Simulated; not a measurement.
# Bi4O4Cl4, PBE: a self-consistent calculation at fixed positions

Program: an electronic-structure code (development build), plane waves with its own PAW datasets. The cell is a slab in vacuum. It was generated, and needn't be a real material.

## Input

Lengths are in Å, energies in eV and positions fractional. Keys for the starting density, mixing and convergence are left out.

```yaml
crystal:
  lattice:
    - [8.368761, 0.0, 0.0]
    - [0.119956, -3.920953, 0.0]
    - [0.0, 0.0, 15.169587]
  atoms:
    - { symbol: Bi, position: [0.33885, 0.273256, 0.174546] }
    - { symbol: Bi, position: [0.556247, 0.281685, 0.40038] }
    - { symbol: Bi, position: [0.958482, 0.771039, 0.136848] }
    - { symbol: Bi, position: [0.181376, 0.801638, 0.367614] }
    - { symbol: O, position: [0.206627, 0.764681, 0.210593] }
    - { symbol: O, position: [0.428821, 0.819237, 0.439172] }
    - { symbol: O, position: [0.08936, 0.264819, 0.092854] }
    - { symbol: O, position: [0.302987, 0.292812, 0.328324] }
    - { symbol: Cl, position: [0.709582, 0.26254, 0.062131] }
    - { symbol: Cl, position: [0.92467, 0.282921, 0.295625] }
    - { symbol: Cl, position: [0.369134, 0.749728, 0.01133] }
    - { symbol: Cl, position: [0.593691, 0.777803, 0.245422] }
kpoints:
  mp_grid: { grid: [2, 5, 1], shift: [0.0, 0.5, 0.0] }
magnetization:
  spin_polarized: false
scf:
  occupations: { method: fermi_dirac }
  lower_state_search: "off"
hamiltonian:
  pseudopotentials: { kind: paw }
  xc: pbe
basis:
  ecutwfc: 420
```

## Result

- Free energy: -56174.7907 eV per cell, -4681.2326 eV per atom (its zero depends on the PAW datasets)
- Energy extrapolated to zero smearing: -56174.7298 eV per cell
- Valence electrons: 112
- k-points at the start of the run: 6
- Spin: not polarised

Electrons near each atom are the smooth valence density's integral over a sphere (radii in Å: Bi 1.40, O 0.95, Cl 1.28). The spheres may overlap, only waves up to 11 Å⁻¹ are summed, and the values aren't ionic charges.

| Atom | Electrons |
|---|---|
| Bi 1 | 12.55 |
| Bi 2 | 12.56 |
| Bi 3 | 12.50 |
| Bi 4 | 12.61 |
| O 5 | 5.62 |
| O 6 | 5.58 |
| O 7 | 5.51 |
| O 8 | 5.63 |
| Cl 9 | 6.10 |
| Cl 10 | 6.18 |
| Cl 11 | 6.06 |
| Cl 12 | 6.15 |

Long-wave Fourier components of the smooth valence density, as the integral over the cell of the density times exp(-iG·r), in electrons:

| h k l | d, Å | Re | Im |
|---|---|---|---|
| 0 0 1 | 15.170 | 4.44 | -75.9 |
| 1 0 0 | 8.365 | -7.56 | -24.2 |
| 0 0 2 | 7.585 | -9.39 | 0.44 |
| 1 0 1 | 7.325 | -3.93 | 2.66 |
| 1 0 -1 | 7.325 | 31.9 | 2.90 |
| 1 0 2 | 5.619 | -4.12 | -10.6 |
| 1 0 -2 | 5.619 | -13.3 | 24.0 |
| 0 0 3 | 5.056 | 1.67 | -25.0 |
| 1 0 3 | 4.327 | -4.80 | 1.75 |
| 1 0 -3 | 4.327 | -3.42 | -2.32 |
| 2 0 0 | 4.182 | 2.55 | 1.77 |
| 2 0 1 | 4.032 | -3.35 | 9.36 |
| 2 0 -1 | 4.032 | -3.87 | 9.04 |
| 0 1 0 | 3.921 | 1.35 | -0.62 |

This state isn't known to be the ground state.
